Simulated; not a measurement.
# C4O4, BLYP: a self-consistent calculation at fixed positions

Program: an electronic-structure code (development build), plane waves with its own PAW datasets. The cell is strained, with displaced atoms. It was generated, and needn't be a real material.

## Input

Lengths are in Å, energies in eV and positions fractional. Keys for the starting density, mixing and convergence are left out.

```yaml
crystal:
  lattice:
    - [5.35059922, 0.13569259, 0.04222576]
    - [0.13569259, 5.5614285, -0.0968647]
    - [0.04222576, -0.0968647, 5.41269191]
  atoms:
    - { symbol: C, position: [0.93974754, 0.96245542, 0.9606578] }
    - { symbol: C, position: [0.54393922, 0.04832608, 0.45929468] }
    - { symbol: C, position: [0.45127516, 0.52289581, 0.04033398] }
    - { symbol: C, position: [0.04819029, 0.46578748, 0.50977456] }
    - { symbol: O, position: [0.07188554, 0.07515756, 0.06137825] }
    - { symbol: O, position: [0.43566233, 0.93347424, 0.53375403] }
    - { symbol: O, position: [0.54562053, 0.4310489, 0.925832] }
    - { symbol: O, position: [0.91732507, 0.56083284, 0.44920034] }
kpoints:
  mp_grid: { grid: [4, 3, 4], shift: [0.0, 0.5, 0.0] }
magnetization:
  spin_polarized: false
scf:
  occupations: { method: fermi_dirac }
  lower_state_search: "off"
hamiltonian:
  pseudopotentials: { kind: paw }
  xc: blyp
basis:
  ecutwfc: 420
```

## Result

- Free energy: -3267.8678 eV per cell, -408.4835 eV per atom (its zero depends on the PAW datasets)
- Energy extrapolated to zero smearing: -3267.8678 eV per cell
- Valence electrons: 40
- k-points at the start of the run: 26
- Spin: not polarised

Electrons near each atom are the smooth valence density's integral over a sphere (radii in Å: C 1.06, O 0.95). The spheres may overlap, only waves up to 11 Å⁻¹ are summed, and the values aren't ionic charges.

| Atom | Electrons |
|---|---|
| C 1 | 4.88 |
| C 2 | 5.70 |
| C 3 | 6.08 |
| C 4 | 6.02 |
| O 5 | 6.04 |
| O 6 | 6.33 |
| O 7 | 6.48 |
| O 8 | 6.45 |

Long-wave Fourier components of the smooth valence density, as its integral over the cell times exp(-iG·r), in electrons:

| h k l | d, Å | Re | Im |
|---|---|---|---|
| 0 1 0 | 5.553 | -0.39 | -1.00 |
| 0 0 1 | 5.410 | -0.78 | -0.87 |
| 1 0 0 | 5.345 | -0.79 | -0.20 |
| 1 1 0 | 3.951 | -0.49 | -3.50 |
| 0 1 -1 | 3.946 | 0.09 | -4.27 |
| 1 0 1 | 3.835 | -0.46 | -4.68 |
| 0 1 1 | 3.807 | 0.12 | -5.69 |
| 1 0 -1 | 3.770 | 0.57 | 2.88 |
| 1 -1 0 | 3.758 | 0.70 | -3.75 |
| 1 1 -1 | 3.211 | 23.2 | -0.57 |
| 1 1 1 | 3.171 | 20.9 | 3.04 |
| 1 -1 1 | 3.140 | 22.9 | 1.24 |
| 1 -1 -1 | 3.035 | 21.6 | 0.57 |
| 0 2 0 | 2.777 | 18.0 | 0.03 |

This state isn't known to be the ground state.
